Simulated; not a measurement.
# Cr4O6, a composed functional: a self-consistent calculation at fixed positions

Program: an electronic-structure code (development build), plane waves with its own PAW datasets. The cell is strained, with displaced atoms. It was generated, and needn't be a real material.

## Input

Lengths are in Å, energies in eV and positions fractional. Keys for the starting density, mixing and convergence are left out.

```yaml
crystal:
  lattice:
    - [5.38826942, 0.03768004, -0.00135538]
    - [3.12144606, 4.30923346, 0.02858685]
    - [3.10079722, 1.61181717, 4.09089184]
  atoms:
    - { symbol: Cr, position: [0.09833659, 0.09939459, 0.10044837] }
    - { symbol: Cr, position: [0.40310537, 0.39901444, 0.39808554] }
    - { symbol: Cr, position: [0.90488475, 0.88906568, 0.90444377] }
    - { symbol: Cr, position: [0.59768602, 0.59618766, 0.60154213] }
    - { symbol: O, position: [0.69839154, 0.79772886, 0.25177925] }
    - { symbol: O, position: [0.25288157, 0.70315054, 0.7930171] }
    - { symbol: O, position: [0.79951748, 0.25235203, 0.70033413] }
    - { symbol: O, position: [0.30032358, 0.19357039, 0.75274933] }
    - { symbol: O, position: [0.74519774, 0.30162133, 0.20272421] }
    - { symbol: O, position: [0.2017298, 0.75319398, 0.29664585] }
kpoints:
  mp_grid: { grid: [5, 5, 5], shift: [0.5, 0.0, 0.5] }
magnetization:
  spin_polarized: false
scf:
  occupations: { method: cold, width: 0.0116 }
  lower_state_search: "off"
hamiltonian:
  pseudopotentials: { kind: paw }
  xc: { exchange: { slater: 0.16, rpw86: 0.84 }, correlation: lyp }
basis:
  ecutwfc: 420
```

## Result

- Free energy: -16928.2505 eV per cell, -1692.8250 eV per atom (its zero depends on the PAW datasets)
- Energy extrapolated to zero smearing: -16928.2505 eV per cell
- Valence electrons: 92
- k-points at the start of the run: 63
- Spin: not polarised

Electrons near each atom are the smooth valence density's integral over a sphere (radii in Å: Cr 1.40, O 0.95). The spheres may overlap, only waves up to 11 Å⁻¹ are summed, and the values aren't ionic charges.

| Atom | Electrons |
|---|---|
| Cr 1 | 19.20 |
| Cr 2 | 19.12 |
| Cr 3 | 18.96 |
| Cr 4 | 19.41 |
| O 5 | 6.57 |
| O 6 | 6.73 |
| O 7 | 6.67 |
| O 8 | 6.53 |
| O 9 | 6.67 |
| O 10 | 6.74 |

Long-wave Fourier components of the smooth valence density, as its integral over the cell times exp(-iG·r), in electrons:

| h k l | d, Å | Re | Im |
|---|---|---|---|
| 1 1 1 | 4.561 | -0.27 | 0.02 |
| 0 0 1 | 4.081 | 0.14 | -0.28 |
| 1 0 0 | 4.059 | -0.33 | -0.16 |
| 0 1 0 | 3.986 | -0.34 | 0.48 |
| 1 1 0 | 3.623 | 22.2 | -0.34 |
| 0 1 1 | 3.588 | 21.3 | 0.29 |
| 1 0 1 | 3.583 | 22.5 | -0.16 |
| 2 1 1 | 2.674 | -34.9 | -0.11 |
| 1 1 2 | 2.672 | -35.3 | -0.25 |
| 1 2 1 | 2.634 | -35.0 | -1.54 |
| 1 0 -1 | 2.473 | 24.6 | -0.14 |
| 0 1 -1 | 2.437 | 24.5 | 0.78 |
| 1 -1 0 | 2.417 | 24.1 | -1.43 |
| 2 2 1 | 2.304 | 0.05 | -0.23 |

This state isn't known to be the ground state.
